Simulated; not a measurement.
# TlSb3B, PBE: a self-consistent calculation at fixed positions

Program: an electronic-structure code (development build), plane waves with its own PAW datasets. The cell is a known structure type with other elements put in, at an estimated volume. It was generated, and needn't be a real material.

## Input

Lengths are in Å, energies in eV and positions fractional. Keys for the starting density, mixing and convergence are left out.

```yaml
crystal:
  lattice:
    - [4.910962, 0.0, 0.0]
    - [0.0, 4.910962, 0.0]
    - [0.0, 0.0, 4.910962]
  atoms:
    - { symbol: Tl, position: [0.0, 0.0, 0.0] }
    - { symbol: Sb, position: [0.0, 0.5, 0.5] }
    - { symbol: Sb, position: [0.5, 0.0, 0.5] }
    - { symbol: Sb, position: [0.5, 0.5, 0.0] }
    - { symbol: B, position: [0.5, 0.5, 0.5] }
kpoints:
  mp_grid: { grid: [4, 4, 4], shift: [0.5, 0.5, 0.5] }
magnetization:
  spin_polarized: false
scf:
  occupations: { method: fermi_dirac, width: 0.0102 }
  lower_state_search: "off"
hamiltonian:
  pseudopotentials: { kind: paw }
  xc: pbe
basis:
  ecutwfc: 420
```

## Result

- Free energy: -31049.7308 eV per cell, -6209.9462 eV per atom (its zero depends on the PAW datasets)
- Energy extrapolated to zero smearing: -31049.7283 eV per cell
- Valence electrons: 61
- k-points at the start of the run: 4
- Spin: not polarised

Electrons near each atom are the smooth valence density's integral over a sphere (radii in Å: Tl 1.40, Sb 1.40, B 1.15). The spheres may overlap, only waves up to 11 Å⁻¹ are summed, and the values aren't ionic charges.

| Atom | Electrons |
|---|---|
| Tl 1 | 11.24 |
| Sb 2 | 13.02 |
| Sb 3 | 13.02 |
| Sb 4 | 13.02 |
| B 5 | 2.64 |

Long-wave Fourier components of the smooth valence density, as its integral over the cell times exp(-iG·r), in electrons:

| h k l | d, Å | Re | Im |
|---|---|---|---|
| 0 0 1 | 4.911 | -4.19 | 0.00 |
| 0 1 0 | 4.911 | -4.19 | 0.00 |
| 1 0 0 | 4.911 | -4.19 | 0.00 |
| 0 1 1 | 3.473 | -0.25 | 0.00 |
| 0 1 -1 | 3.473 | -0.25 | 0.00 |
| 1 0 1 | 3.473 | -0.25 | 0.00 |
| 1 0 -1 | 3.473 | -0.25 | 0.00 |
| 1 1 0 | 3.473 | -0.25 | 0.00 |
| 1 -1 0 | 3.473 | -0.25 | 0.00 |
| 1 1 1 | 2.835 | 30.5 | 0.00 |
| 1 1 -1 | 2.835 | 30.5 | 0.00 |
| 1 -1 1 | 2.835 | 30.5 | 0.00 |
| 1 -1 -1 | 2.835 | 30.5 | 0.00 |
| 0 0 2 | 2.455 | 28.3 | 0.00 |

This state isn't known to be the ground state.
